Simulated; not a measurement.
# ClLuO4Bi2, r2SCAN: a self-consistent calculation at fixed positions

Program: an electronic-structure code (development build), plane waves with its own PAW datasets. The cell is strained, with displaced atoms. It was generated, and needn't be a real material.

## Input

Lengths are in Å, energies in eV and positions fractional. Keys for the starting density, mixing and convergence are left out.

```yaml
crystal:
  lattice:
    - [3.886758, 0.006839, 0.002801]
    - [0.006839, 3.913177, 0.000862]
    - [0.006487, 0.001997, 9.027615]
  atoms:
    - { symbol: Cl, position: [0.005289, 0.937079, 0.487842] }
    - { symbol: Lu, position: [0.016239, 0.997164, 0.013488] }
    - { symbol: O, position: [0.497036, 0.015202, 0.852453] }
    - { symbol: O, position: [0.091398, 0.516866, 0.862156] }
    - { symbol: O, position: [0.576587, 0.974712, 0.146659] }
    - { symbol: O, position: [0.992866, 0.502367, 0.14292] }
    - { symbol: Bi, position: [0.536701, 0.540266, 0.732287] }
    - { symbol: Bi, position: [0.473257, 0.47113, 0.284908] }
kpoints:
  mp_grid: { grid: [5, 5, 2], shift: [0.5, 0.0, 0.5] }
magnetization:
  spin_polarized: false
scf:
  occupations: { method: gaussian, width: 0.0972 }
  lower_state_search: "off"
hamiltonian:
  pseudopotentials: { kind: paw }
  xc: r2scan
basis:
  ecutwfc: 500
```

## Result

- Free energy: -42929.6621 eV per cell, -5366.2078 eV per atom (its zero depends on the PAW datasets)
- Energy extrapolated to zero smearing: -42929.6621 eV per cell
- Valence electrons: 86
- k-points at the start of the run: 25
- Spin: not polarised

Electrons near each atom are the smooth valence density's integral over a sphere (radii in Å: Cl 1.28, Lu 1.40, O 0.95, Bi 1.40). The spheres may overlap, only waves up to 11 Å⁻¹ are summed, and the values aren't ionic charges.

| Atom | Electrons |
|---|---|
| Cl 1 | 6.20 |
| Lu 2 | 22.99 |
| O 3 | 5.71 |
| O 4 | 5.72 |
| O 5 | 5.71 |
| O 6 | 5.70 |
| Bi 7 | 12.75 |
| Bi 8 | 12.56 |

Long-wave Fourier components of the smooth valence density, as its integral over the cell times exp(-iG·r), in electrons:

| h k l | d, Å | Re | Im |
|---|---|---|---|
| 0 0 1 | 9.028 | 27.1 | -2.32 |
| 0 0 2 | 4.514 | 0.22 | -0.45 |
| 0 1 0 | 3.913 | 4.76 | 3.80 |
| 1 0 0 | 3.887 | 4.78 | -1.79 |
| 0 1 1 | 3.591 | 14.4 | -2.44 |
| 0 1 -1 | 3.590 | 20.5 | 1.11 |
| 1 0 1 | 3.572 | 17.9 | -5.16 |
| 1 0 -1 | 3.568 | 17.1 | 1.15 |
| 0 0 3 | 3.009 | 4.18 | -6.07 |
| 0 1 2 | 2.957 | 34.9 | -3.08 |
| 0 1 -2 | 2.956 | 31.8 | 4.78 |
| 1 0 2 | 2.947 | 40.4 | -7.63 |
| 1 0 -2 | 2.943 | 29.5 | 2.34 |
| 1 1 0 | 2.763 | 16.3 | 3.12 |

This state isn't known to be the ground state.
